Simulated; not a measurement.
# FeRuNi4S8, a composed functional: a self-consistent calculation at fixed positions

Program: an electronic-structure code (development build), plane waves with its own PAW datasets. The cell is a crystal's, with a point defect. It was generated, and needn't be a real material.

## Input

Lengths are in Å, energies in eV and positions fractional. Keys for the starting density, mixing and convergence are left out.

```yaml
crystal:
  lattice:
    - [0.031639, 4.700631, 4.654022]
    - [4.694653, 0.008649, 4.677012]
    - [4.692895, 4.721863, 0.010407]
  atoms:
    - { symbol: Fe, position: [0.071206, 0.148805, 0.148179] }
    - { symbol: Ru, position: [0.863226, 0.876158, 0.868263] }
    - { symbol: Ni, position: [0.524195, 0.518242, 0.489304] }
    - { symbol: Ni, position: [0.007504, 0.527814, 0.471263] }
    - { symbol: Ni, position: [0.513108, 0.497673, 0.985545] }
    - { symbol: Ni, position: [0.481428, 0.994751, 0.491218] }
    - { symbol: S, position: [0.251007, 0.261686, 0.266328] }
    - { symbol: S, position: [0.293676, 0.729972, 0.73981] }
    - { symbol: S, position: [0.244569, 0.270576, 0.713437] }
    - { symbol: S, position: [0.752578, 0.294755, 0.719755] }
    - { symbol: S, position: [0.72117, 0.251826, 0.263181] }
    - { symbol: S, position: [0.753214, 0.75306, 0.734567] }
    - { symbol: S, position: [0.247787, 0.737017, 0.247652] }
    - { symbol: S, position: [0.760945, 0.756954, 0.271017] }
kpoints:
  mp_grid: { grid: [4, 4, 4], shift: [0.0, 0.0, 0.5] }
magnetization:
  spin_polarized: false
scf:
  occupations: { method: cold, width: 0.1108 }
  lower_state_search: "off"
hamiltonian:
  pseudopotentials: { kind: paw }
  xc: { exchange: rpbe, correlation: none }
basis:
  ecutwfc: 420
```

## Result

- Free energy: -40613.1408 eV per cell, -2900.9386 eV per atom (its zero depends on the PAW datasets)
- Energy extrapolated to zero smearing: -40613.1447 eV per cell
- Valence electrons: 152
- k-points at the start of the run: 32
- Spin: not polarised

Electrons near each atom are the smooth valence density's integral over a sphere (radii in Å: Fe 1.40, Ru 1.40, Ni 1.38, S 1.32). The spheres may overlap, only waves up to 11 Å⁻¹ are summed, and the values aren't ionic charges.

| Atom | Electrons |
|---|---|
| Fe 1 | 16.37 |
| Ru 2 | 15.77 |
| Ni 3 | 18.17 |
| Ni 4 | 18.58 |
| Ni 5 | 18.18 |
| Ni 6 | 18.37 |
| S 7 | 5.61 |
| S 8 | 5.74 |
| S 9 | 5.40 |
| S 10 | 5.69 |
| S 11 | 5.92 |
| S 12 | 5.90 |
| S 13 | 5.56 |
| S 14 | 5.85 |

Long-wave Fourier components of the smooth valence density, as its integral over the cell times exp(-iG·r), in electrons:

| h k l | d, Å | Re | Im |
|---|---|---|---|
| 1 1 1 | 5.425 | 17.0 | 4.01 |
| 0 1 0 | 5.412 | -17.1 | 3.15 |
| 0 0 1 | 5.409 | -18.7 | -5.09 |
| 1 0 0 | 5.377 | -12.0 | 5.21 |
| 1 0 1 | 4.707 | 0.76 | -2.59 |
| 0 1 1 | 4.678 | -4.27 | -4.39 |
| 1 1 0 | 4.660 | 1.46 | -4.24 |
| 1 1 2 | 3.329 | -22.4 | -7.28 |
| 0 1 -1 | 3.316 | 21.9 | -4.56 |
| 1 2 1 | 3.313 | -23.3 | 0.90 |
| 1 -1 0 | 3.307 | 21.4 | 2.24 |
| 2 1 1 | 3.307 | -21.7 | -16.6 |
| 1 0 -1 | 3.290 | 21.4 | 9.36 |
| 1 0 2 | 2.839 | -41.5 | -2.82 |

This state isn't known to be the ground state.
